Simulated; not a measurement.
# Sr2MoFeO6, a composed functional: a self-consistent calculation at fixed positions

Program: an electronic-structure code (development build), plane waves with its own PAW datasets. The cell matches entry 1526639 of the Crystallography Open Database, at 0.970 times its volume per atom.

## Input

Lengths are in Å, energies in eV and positions fractional. Keys for the starting density, mixing and convergence are left out.

```yaml
crystal:
  lattice:
    - [0.0, 5.517346, 0.0]
    - [5.517346, 0.0, 0.0]
    - [2.758673, 2.758673, -3.914436]
  atoms:
    - { symbol: Sr, position: [0.75, 0.25, 0.5] }
    - { symbol: Sr, position: [0.25, 0.75, 0.5] }
    - { symbol: Mo, position: [0.5, 0.5, 0.0] }
    - { symbol: Fe, position: [0.0, 0.0, 0.0] }
    - { symbol: O, position: [0.235, 0.235, 0.53] }
    - { symbol: O, position: [0.765, 0.765, 0.47] }
    - { symbol: O, position: [0.248, 0.248, 0.0] }
    - { symbol: O, position: [0.248, 0.752, 0.0] }
    - { symbol: O, position: [0.752, 0.752, 0.0] }
    - { symbol: O, position: [0.752, 0.248, 0.0] }
kpoints:
  mp_grid: { grid: [2, 2, 3], shift: [0, 0, 0] }
magnetization:
  spin_polarized: false
scf:
  occupations: { method: fermi_dirac }
hamiltonian:
  pseudopotentials: { kind: paw }
  xc: { exchange: pbesol, correlation: pbesol, exx: { coeff: 0.234 } }
basis:
  ecutwfc: 420
```

## Result

The hybrid ran on the mesh above. Its free energy and density were then corrected to a 4×4×5 mesh, by adding the change that a PBEsol run showed between the two meshes.

- Free energy: -19769.5376 eV per cell, -1976.9538 eV per atom (its zero depends on the PAW datasets)
- Valence electrons: 86
- k-points at the start of the run: 6
- Spin: not polarised

Electrons near each atom are the smooth valence density's integral over a sphere (radii in Å: Sr 1.40, Mo 1.40, Fe 1.40, O 0.95). The spheres may overlap, only waves up to 11 Å⁻¹ are summed, and the values aren't ionic charges.

| Atom | Electrons |
|---|---|
| Sr 1 | 8.02 |
| Sr 2 | 8.02 |
| Mo 3 | 13.11 |
| Fe 4 | 17.14 |
| O 5 | 5.73 |
| O 6 | 5.73 |
| O 7 | 5.73 |
| O 8 | 5.74 |
| O 9 | 5.73 |
| O 10 | 5.74 |

Long-wave Fourier components of the smooth valence density, as its integral over the cell times exp(-iG·r), in electrons:

| h k l | d, Å | Re | Im |
|---|---|---|---|
| 0 1 0 | 4.510 | 4.58 | 0.00 |
| 1 0 0 | 4.510 | 4.58 | 0.00 |
| 0 1 1 | 4.510 | 4.58 | 0.00 |
| 1 0 1 | 4.510 | 4.58 | 0.00 |
| 0 0 1 | 3.914 | 20.4 | 0.00 |
| 1 1 1 | 3.901 | 20.3 | 0.00 |
| 1 -1 0 | 3.901 | 20.3 | 0.00 |
| 1 1 0 | 2.763 | 17.5 | 0.00 |
| 1 1 2 | 2.763 | 17.5 | 0.00 |
| 1 -1 1 | 2.763 | 17.5 | 0.00 |
| 1 -1 -1 | 2.763 | 17.5 | 0.00 |
| 0 2 1 | 2.759 | 17.4 | 0.00 |
| 2 0 1 | 2.759 | 17.4 | 0.00 |
| 0 1 2 | 2.359 | 2.25 | 0.00 |

This state isn't known to be the ground state.
